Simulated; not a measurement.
# AuAg, r2SCAN: a self-consistent calculation at fixed positions

Program: an electronic-structure code (development build), plane waves with its own PAW datasets. The cell is a known structure type with other elements put in, at an estimated volume. It was generated, and needn't be a real material.

## Input

Lengths are in Å, energies in eV and positions fractional. Keys for the starting density, mixing and convergence are left out.

```yaml
crystal:
  lattice:
    - [3.330599, 0.0, 0.0]
    - [0.0, 3.330599, 0.0]
    - [0.0, 0.0, 3.330599]
  atoms:
    - { symbol: Au, position: [0.0, 0.0, 0.0] }
    - { symbol: Ag, position: [0.5, 0.5, 0.5] }
kpoints:
  mp_grid: { grid: [5, 5, 5], shift: [0.5, 0.5, 0.5] }
magnetization:
  spin_polarized: false
scf:
  occupations: { method: fermi_dirac }
  lower_state_search: "off"
hamiltonian:
  pseudopotentials: { kind: paw }
  xc: r2scan
basis:
  ecutwfc: 500
```

## Result

- Free energy: -20767.5040 eV per cell, -10383.7520 eV per atom (its zero depends on the PAW datasets)
- Energy extrapolated to zero smearing: -20767.4903 eV per cell
- Valence electrons: 38
- k-points at the start of the run: 10
- Spin: not polarised

Electrons near each atom are the smooth valence density's integral over a sphere (radii in Å: Au 1.40, Ag 1.40). The spheres may overlap, only waves up to 11 Å⁻¹ are summed, and the values aren't ionic charges.

| Atom | Electrons |
|---|---|
| Au 1 | 17.80 |
| Ag 2 | 18.04 |

Long-wave Fourier components of the smooth valence density, as the integral over the cell of the density times exp(-iG·r), in electrons:

| h k l | d, Å | Re | Im |
|---|---|---|---|
| 0 0 1 | 3.331 | -0.77 | 0.00 |
| 0 1 0 | 3.331 | -0.77 | 0.00 |
| 1 0 0 | 3.331 | -0.77 | 0.00 |
| 0 1 1 | 2.355 | 19.2 | 0.00 |
| 0 1 -1 | 2.355 | 19.2 | 0.00 |
| 1 0 1 | 2.355 | 19.2 | 0.00 |
| 1 0 -1 | 2.355 | 19.2 | 0.00 |
| 1 1 0 | 2.355 | 19.2 | 0.00 |
| 1 -1 0 | 2.355 | 19.2 | 0.00 |
| 1 1 1 | 1.923 | -1.33 | 0.00 |
| 1 1 -1 | 1.923 | -1.33 | 0.00 |
| 1 -1 1 | 1.923 | -1.33 | 0.00 |
| 1 -1 -1 | 1.923 | -1.33 | 0.00 |
| 0 0 2 | 1.665 | 11.2 | 0.00 |

This state isn't known to be the ground state.
